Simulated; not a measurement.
# Co4Al2Ca4, PBE: a self-consistent calculation at fixed positions

Program: an electronic-structure code (development build), plane waves with its own PAW datasets. The cell is a known structure type with other elements put in, then strained and with its atoms displaced. It was generated, and needn't be a real material.

## Input

Lengths are in Å, energies in eV and positions fractional. Keys for the starting density, mixing and convergence are left out.

```yaml
crystal:
  lattice:
    - [4.817414, 2.883248, 0.005524]
    - [4.779843, -2.819088, 0.049629]
    - [1.516508, 0.068538, -7.281881]
  atoms:
    - { symbol: Co, position: [0.234464, 0.00267, 0.991784] }
    - { symbol: Co, position: [0.978507, 0.727617, 0.499376] }
    - { symbol: Co, position: [0.775285, 0.973848, 0.969728] }
    - { symbol: Co, position: [0.997721, 0.222883, 0.50312] }
    - { symbol: Al, position: [0.118577, 0.889517, 0.768544] }
    - { symbol: Al, position: [0.849876, 0.119658, 0.274048] }
    - { symbol: Ca, position: [0.468189, 0.271556, 0.594069] }
    - { symbol: Ca, position: [0.739816, 0.526686, 0.843321] }
    - { symbol: Ca, position: [0.458752, 0.779665, 0.341894] }
    - { symbol: Ca, position: [0.291405, 0.423058, 0.14588] }
kpoints:
  mp_grid: { grid: [4, 4, 3], shift: [0.5, 0.5, 0.0] }
magnetization:
  spin_polarized: false
scf:
  occupations: { method: fermi_dirac }
  lower_state_search: "off"
hamiltonian:
  pseudopotentials: { kind: paw }
  xc: pbe
basis:
  ecutwfc: 420
```

## Result

- Free energy: -28845.1537 eV per cell, -2884.5154 eV per atom (its zero depends on the PAW datasets)
- Energy extrapolated to zero smearing: -28844.9450 eV per cell
- Valence electrons: 114
- k-points at the start of the run: 24
- Spin: not polarised

Electrons near each atom are the smooth valence density's integral over a sphere (radii in Å: Co 1.39, Al 1.40, Ca 1.40). The spheres may overlap, only waves up to 11 Å⁻¹ are summed, and the values aren't ionic charges.

| Atom | Electrons |
|---|---|
| Co 1 | 16.57 |
| Co 2 | 16.49 |
| Co 3 | 16.57 |
| Co 4 | 16.62 |
| Al 5 | 2.63 |
| Al 6 | 2.30 |
| Ca 7 | 8.57 |
| Ca 8 | 8.53 |
| Ca 9 | 8.57 |
| Ca 10 | 8.54 |

Long-wave Fourier components of the smooth valence density, as its integral over the cell times exp(-iG·r), in electrons:

| h k l | d, Å | Re | Im |
|---|---|---|---|
| 0 0 1 | 7.290 | -2.28 | 2.01 |
| 1 0 0 | 4.897 | 18.8 | -0.91 |
| 0 1 0 | 4.855 | 19.0 | -0.14 |
| 1 1 0 | 4.703 | 0.60 | -0.18 |
| 1 1 1 | 4.366 | 1.26 | -1.63 |
| 1 0 1 | 4.304 | -29.4 | 3.07 |
| 0 1 1 | 4.217 | 24.9 | 4.13 |
| 0 1 -1 | 3.885 | 15.8 | 1.74 |
| 1 0 -1 | 3.862 | -5.03 | -4.55 |
| 0 0 2 | 3.645 | 47.9 | 6.46 |
| 1 1 -1 | 3.637 | 1.05 | -1.58 |
| 1 1 2 | 3.205 | 16.7 | 6.11 |
| 1 0 2 | 3.103 | 14.7 | 2.24 |
| 0 1 2 | 3.048 | 11.6 | 5.28 |

This state isn't known to be the ground state.
